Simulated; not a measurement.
# F6YCs2Na, r2SCAN: a self-consistent calculation at fixed positions

Program: an electronic-structure code (development build), plane waves with its own PAW datasets. The cell matches entry 1539464 of the Crystallography Open Database, at 1.034 times its volume per atom.

## Input

Lengths are in Å, energies in eV and positions fractional. Keys for the starting density, mixing and convergence are left out.

```yaml
crystal:
  lattice:
    - [0.0, 4.588903, 4.588903]
    - [4.588903, 0.0, 4.588903]
    - [4.588903, 4.588903, 0.0]
  atoms:
    - { symbol: F, position: [0.75, 0.25, 0.25] }
    - { symbol: F, position: [0.25, 0.75, 0.25] }
    - { symbol: F, position: [0.25, 0.75, 0.75] }
    - { symbol: F, position: [0.75, 0.25, 0.75] }
    - { symbol: F, position: [0.25, 0.25, 0.75] }
    - { symbol: F, position: [0.75, 0.75, 0.25] }
    - { symbol: "Y", position: [0.0, 0.0, 0.0] }
    - { symbol: Cs, position: [0.25, 0.25, 0.25] }
    - { symbol: Cs, position: [0.75, 0.75, 0.75] }
    - { symbol: Na, position: [0.5, 0.5, 0.5] }
kpoints:
  mp_grid: { grid: [4, 4, 4], shift: [0.0, 0.0, 0.0] }
magnetization:
  spin_polarized: false
scf:
  occupations: { method: fermi_dirac }
  lower_state_search: "off"
hamiltonian:
  pseudopotentials: { kind: paw }
  xc: r2scan
basis:
  ecutwfc: 500
```

## Result

- Free energy: -21596.8705 eV per cell, -2159.6871 eV per atom (its zero depends on the PAW datasets)
- Energy extrapolated to zero smearing: -21596.8705 eV per cell
- Valence electrons: 80
- k-points at the start of the run: 8
- Spin: not polarised

Electrons near each atom are the smooth valence density's integral over a sphere (radii in Å: F 0.96, Y 1.40, Cs 1.40, Na 1.40). The spheres may overlap, only waves up to 11 Å⁻¹ are summed, and the values aren't ionic charges.

| Atom | Electrons |
|---|---|
| F 1 | 6.72 |
| F 2 | 6.72 |
| F 3 | 6.72 |
| F 4 | 6.72 |
| F 5 | 6.72 |
| F 6 | 6.72 |
| Y 7 | 8.74 |
| Cs 8 | 6.69 |
| Cs 9 | 6.69 |
| Na 10 | 8.41 |

Long-wave Fourier components of the smooth valence density, as its integral over the cell times exp(-iG·r), in electrons:

| h k l | d, Å | Re | Im |
|---|---|---|---|
| 0 0 1 | 5.299 | 0.09 | 0.00 |
| 0 1 0 | 5.299 | 0.09 | 0.00 |
| 1 0 0 | 5.299 | 0.09 | 0.00 |
| 1 1 1 | 5.299 | 0.09 | 0.00 |
| 0 1 1 | 4.589 | 17.2 | 0.00 |
| 1 0 1 | 4.589 | 17.2 | 0.00 |
| 1 1 0 | 4.589 | 17.2 | 0.00 |
| 1 2 1 | 3.245 | 7.87 | 0.00 |
| 2 1 1 | 3.245 | 7.87 | 0.00 |
| 0 1 -1 | 3.245 | 7.87 | 0.00 |
| 1 0 -1 | 3.245 | 7.87 | 0.00 |
| 1 1 2 | 3.245 | 7.87 | 0.00 |
| 1 -1 0 | 3.245 | 7.87 | 0.00 |
| 0 1 2 | 2.767 | -1.68 | 0.00 |

This state isn't known to be the ground state.
